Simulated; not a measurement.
# H2S2MgC2, r2SCAN: a self-consistent calculation at fixed positions

Program: an electronic-structure code (development build), plane waves with its own PAW datasets. The cell is a known structure type with other elements put in, then strained and with its atoms displaced. It was generated, and needn't be a real material.

## Input

Lengths are in Å, energies in eV and positions fractional. Keys for the starting density, mixing and convergence are left out.

```yaml
crystal:
  lattice:
    - [1.497128, 2.771526, 0.110792]
    - [-1.523679, 2.786856, 0.052132]
    - [0.6225, 0.998223, 32.857354]
  atoms:
    - { symbol: H, position: [0.657753, 0.684963, 0.384788] }
    - { symbol: S, position: [0.662557, 0.664262, 0.418195] }
    - { symbol: Mg, position: [0.997864, 0.002033, 0.458221] }
    - { symbol: S, position: [0.328026, 0.328075, 0.4976] }
    - { symbol: H, position: [0.336292, 0.338328, 0.531907] }
    - { symbol: C, position: [0.008045, 0.004024, 0.617162] }
    - { symbol: C, position: [0.321985, 0.330392, 0.617546] }
kpoints:
  mp_grid: { grid: [7, 7, 1], shift: [0.0, 0.5, 0.5] }
magnetization:
  spin_polarized: false
scf:
  occupations: { method: fermi_dirac }
  lower_state_search: "off"
hamiltonian:
  pseudopotentials: { kind: paw }
  xc: r2scan
basis:
  ecutwfc: 500
```

## Result

- Free energy: -4265.4805 eV per cell, -609.3544 eV per atom (its zero depends on the PAW datasets)
- Energy extrapolated to zero smearing: -4265.4682 eV per cell
- Valence electrons: 32
- k-points at the start of the run: 25
- Spin: not polarised

Electrons near each atom are the smooth valence density's integral over a sphere (radii in Å: H 0.66, S 1.32, Mg 1.40, C 1.06). The spheres may overlap, only waves up to 11 Å⁻¹ are summed, and the values aren't ionic charges.

| Atom | Electrons |
|---|---|
| H 1 | 1.05 |
| S 2 | 6.16 |
| Mg 3 | 10.50 |
| S 4 | 6.13 |
| H 5 | 1.00 |
| C 6 | 3.40 |
| C 7 | 3.40 |

Long-wave Fourier components of the smooth valence density, as its integral over the cell times exp(-iG·r), in electrons:

| h k l | d, Å | Re | Im |
|---|---|---|---|
| 0 0 1 | 32.795 | -28.4 | -0.69 |
| 0 0 2 | 16.398 | 19.2 | 2.90 |
| 0 0 3 | 10.932 | -8.33 | -6.94 |
| 0 0 4 | 8.199 | 0.11 | 11.5 |
| 0 0 5 | 6.559 | 3.17 | -14.5 |
| 0 0 6 | 5.466 | -1.97 | 14.2 |
| 0 0 7 | 4.685 | -1.22 | -10.6 |
| 0 0 8 | 4.099 | 3.50 | 5.13 |
| 0 0 9 | 3.644 | -3.17 | -0.04 |
| 0 0 10 | 3.280 | 0.41 | -2.92 |
| 0 0 11 | 2.981 | 3.26 | 3.28 |
| 1 1 1 | 2.779 | -7.05 | -1.92 |
| 1 1 0 | 2.775 | 4.85 | 1.42 |
| 1 1 2 | 2.764 | 7.85 | 2.87 |

This state isn't known to be the ground state.
